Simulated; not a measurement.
# Cu4ErLa2, a composed functional +U: a self-consistent calculation at fixed positions

Program: an electronic-structure code (development build), plane waves with its own PAW datasets. The cell is a known structure type with other elements put in, at an estimated volume. It was generated, and needn't be a real material.

## Input

Lengths are in Å, energies in eV and positions fractional. Keys for the starting density, mixing and convergence are left out.

```yaml
crystal:
  lattice:
    - [4.360935, 0.0, 0.0]
    - [-2.180468, 3.776687, 0.0]
    - [-2.180468, 1.258896, 8.046306]
  atoms:
    - { symbol: Cu, position: [0.4378, 0.5622, 0.3134] }
    - { symbol: Cu, position: [0.5622, 0.4378, 0.6866] }
    - { symbol: Cu, position: [0.1435, 0.8565, 0.4305] }
    - { symbol: Cu, position: [0.8565, 0.1435, 0.5695] }
    - { symbol: Er, position: [0.0, 0.0, 0.0] }
    - { symbol: La, position: [0.2493, 0.7507, 0.7479] }
    - { symbol: La, position: [0.7507, 0.2493, 0.2521] }
kpoints:
  mp_grid: { grid: [5, 5, 3], shift: [0.0, 0.0, 0.0] }
magnetization:
  spin_polarized: false
scf:
  occupations: { method: gaussian, width: 0.2811 }
hamiltonian:
  pseudopotentials: { kind: paw }
  xc: { exchange: { rpbe: 0.53, pbe: 0.47 }, correlation: pbe }
  hubbard:
    projectors: all-electron-ortho-atomic
    sites:
      - { species: Cu, l: d, u_eff: 1.07 }
      - { species: Er, l: f, u_eff: 6.32 }
basis:
  ecutwfc: 420
```

## Result

- Free energy: -51108.8386 eV per cell, -7301.2627 eV per atom (its zero depends on the PAW datasets)
- Energy extrapolated to zero smearing: -51108.7481 eV per cell
- Valence electrons: 120
- k-points at the start of the run: 24
- Spin: not polarised

Electrons near each atom are the smooth valence density's integral over a sphere (radii in Å: Cu 1.40, Er 1.40, La 1.40). The spheres may overlap, only waves up to 11 Å⁻¹ are summed, and the values aren't ionic charges.

| Atom | Electrons |
|---|---|
| Cu 1 | 18.81 |
| Cu 2 | 18.81 |
| Cu 3 | 18.72 |
| Cu 4 | 18.72 |
| Er 5 | 20.12 |
| La 6 | 8.64 |
| La 7 | 8.64 |

Eigenvalues of the Hubbard occupation matrices (for one spin):

- Cu 1 3d: 0.96 0.96 0.97 0.97 0.97
- Cu 2 3d: 0.96 0.96 0.97 0.97 0.97
- Cu 3 3d: 0.96 0.96 0.96 0.98 0.98
- Cu 4 3d: 0.96 0.96 0.96 0.98 0.98
- Er 5 4f: 0.00 0.99 0.99 0.99 0.99 0.99 0.99

Long-wave Fourier components of the smooth valence density, as its integral over the cell times exp(-iG·r), in electrons:

| h k l | d, Å | Re | Im |
|---|---|---|---|
| 0 0 1 | 8.046 | -27.0 | 0.00 |
| 0 0 2 | 4.023 | 2.93 | 0.00 |
| 0 1 0 | 3.731 | 6.83 | 0.00 |
| 1 0 0 | 3.731 | 6.83 | 0.00 |
| 1 -1 -1 | 3.731 | 6.83 | 0.00 |
| 1 0 -1 | 3.604 | 20.6 | 0.00 |
| 1 -1 0 | 3.604 | 20.6 | 0.00 |
| 0 1 1 | 3.604 | 20.6 | 0.00 |
| 0 1 -1 | 3.201 | -2.60 | 0.00 |
| 1 -1 -2 | 3.201 | -2.60 | 0.00 |
| 1 0 1 | 3.201 | -2.60 | 0.00 |
| 0 1 2 | 2.975 | 19.8 | 0.00 |
| 1 0 -2 | 2.975 | 19.8 | 0.00 |
| 1 -1 1 | 2.975 | 19.8 | 0.00 |

This state isn't known to be the ground state.
